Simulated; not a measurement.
# TmInNi4, PBE: a self-consistent calculation at fixed positions

Program: an electronic-structure code (development build), plane waves with its own PAW datasets. The cell matches entry 7222521 of the Crystallography Open Database, at 1.049 times its volume per atom.

## Input

Lengths are in Å, energies in eV and positions fractional. Keys for the starting density, mixing and convergence are left out.

```yaml
crystal:
  lattice:
    - [0.0, 3.553663, 3.553663]
    - [3.553663, 0.0, 3.553663]
    - [3.553663, 3.553663, 0.0]
  atoms:
    - { symbol: Tm, position: [0.75, 0.75, 0.75] }
    - { symbol: In, position: [0.0, 0.0, 0.0] }
    - { symbol: Ni, position: [0.37437, 0.37437, 0.37437] }
    - { symbol: Ni, position: [0.87689, 0.37437, 0.37437] }
    - { symbol: Ni, position: [0.37437, 0.37437, 0.87689] }
    - { symbol: Ni, position: [0.37437, 0.87689, 0.37437] }
kpoints:
  mp_grid: { grid: [5, 5, 5], shift: [0.0, 0.0, 0.0] }
magnetization:
  spin_polarized: false
scf:
  occupations: { method: fermi_dirac, width: 0.1431 }
  lower_state_search: "off"
hamiltonian:
  pseudopotentials: { kind: paw }
  xc: pbe
basis:
  ecutwfc: 420
```

## Result

- Free energy: -41870.3377 eV per cell, -6978.3896 eV per atom (its zero depends on the PAW datasets)
- Energy extrapolated to zero smearing: -41869.8811 eV per cell
- Valence electrons: 108
- k-points at the start of the run: 10
- Spin: not polarised

Electrons near each atom are the smooth valence density's integral over a sphere (radii in Å: Tm 1.40, In 1.40, Ni 1.38). The spheres may overlap, only waves up to 11 Å⁻¹ are summed, and the values aren't ionic charges.

| Atom | Electrons |
|---|---|
| Tm 1 | 20.86 |
| In 2 | 11.44 |
| Ni 3 | 17.66 |
| Ni 4 | 17.66 |
| Ni 5 | 17.66 |
| Ni 6 | 17.66 |

Long-wave Fourier components of the smooth valence density, as its integral over the cell times exp(-iG·r), in electrons:

| h k l | d, Å | Re | Im |
|---|---|---|---|
| 0 0 1 | 4.103 | -12.0 | -3.66 |
| 0 1 0 | 4.103 | -12.0 | -3.66 |
| 1 0 0 | 4.103 | -12.0 | -3.66 |
| 1 1 1 | 4.103 | -12.0 | 3.66 |
| 0 1 1 | 3.554 | -9.05 | 0.00 |
| 1 0 1 | 3.554 | -9.05 | 0.00 |
| 1 1 0 | 3.554 | -9.05 | 0.00 |
| 0 1 -1 | 2.513 | 20.3 | 0.00 |
| 1 0 -1 | 2.513 | 20.3 | 0.00 |
| 1 1 2 | 2.513 | 20.3 | 0.00 |
| 1 -1 0 | 2.513 | 20.3 | 0.00 |
| 1 2 1 | 2.513 | 20.3 | 0.00 |
| 2 1 1 | 2.513 | 20.3 | 0.00 |
| 0 1 2 | 2.143 | 20.9 | -27.9 |

This state isn't known to be the ground state.
